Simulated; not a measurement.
# SeU, PBE: a self-consistent calculation at fixed positions

Program: an electronic-structure code (development build), plane waves with its own PAW datasets. The cell matches entry 1538957 of the Crystallography Open Database, at 1.044 times its volume per atom.

## Input

Lengths are in Å, energies in eV and positions fractional. Keys for the starting density, mixing and convergence are left out.

```yaml
crystal:
  lattice:
    - [0.0, 2.912188, 2.912188]
    - [2.912188, 0.0, 2.912188]
    - [2.912188, 2.912188, 0.0]
  atoms:
    - { symbol: Se, position: [0.0, 0.0, 0.0] }
    - { symbol: U, position: [0.5, 0.5, 0.5] }
kpoints:
  mp_grid: { grid: [5, 5, 5], shift: [0.0, 0.0, 0.0] }
magnetization:
  spin_polarized: false
scf:
  occupations: { method: fermi_dirac, width: 0.0482 }
  lower_state_search: "off"
hamiltonian:
  pseudopotentials: { kind: paw }
  xc: pbe
basis:
  ecutwfc: 420
```

## Result

- Free energy: -19561.1883 eV per cell, -9780.5942 eV per atom (its zero depends on the PAW datasets)
- Energy extrapolated to zero smearing: -19561.1453 eV per cell
- Valence electrons: 30
- k-points at the start of the run: 10
- Spin: not polarised

Electrons near each atom are the smooth valence density's integral over a sphere (radii in Å: Se 1.40, U 1.40). The spheres may overlap, only waves up to 11 Å⁻¹ are summed, and the values aren't ionic charges.

| Atom | Electrons |
|---|---|
| Se 1 | 15.22 |
| U 2 | 10.84 |

Long-wave Fourier components of the smooth valence density, as the integral over the cell of the density times exp(-iG·r), in electrons:

| h k l | d, Å | Re | Im |
|---|---|---|---|
| 1 1 1 | 3.363 | 5.16 | 0.00 |
| 0 0 1 | 3.363 | 5.16 | 0.00 |
| 0 1 0 | 3.363 | 5.16 | 0.00 |
| 1 0 0 | 3.363 | 5.16 | 0.00 |
| 0 1 1 | 2.912 | 15.8 | 0.00 |
| 1 0 1 | 2.912 | 15.8 | 0.00 |
| 1 1 0 | 2.912 | 15.8 | 0.00 |
| 0 1 -1 | 2.059 | 10.3 | 0.00 |
| 1 0 -1 | 2.059 | 10.3 | 0.00 |
| 1 1 2 | 2.059 | 10.3 | 0.00 |
| 1 2 1 | 2.059 | 10.3 | 0.00 |
| 1 -1 0 | 2.059 | 10.3 | 0.00 |
| 2 1 1 | 2.059 | 10.3 | 0.00 |
| 0 1 2 | 1.756 | 5.53 | 0.00 |

This state isn't known to be the ground state.
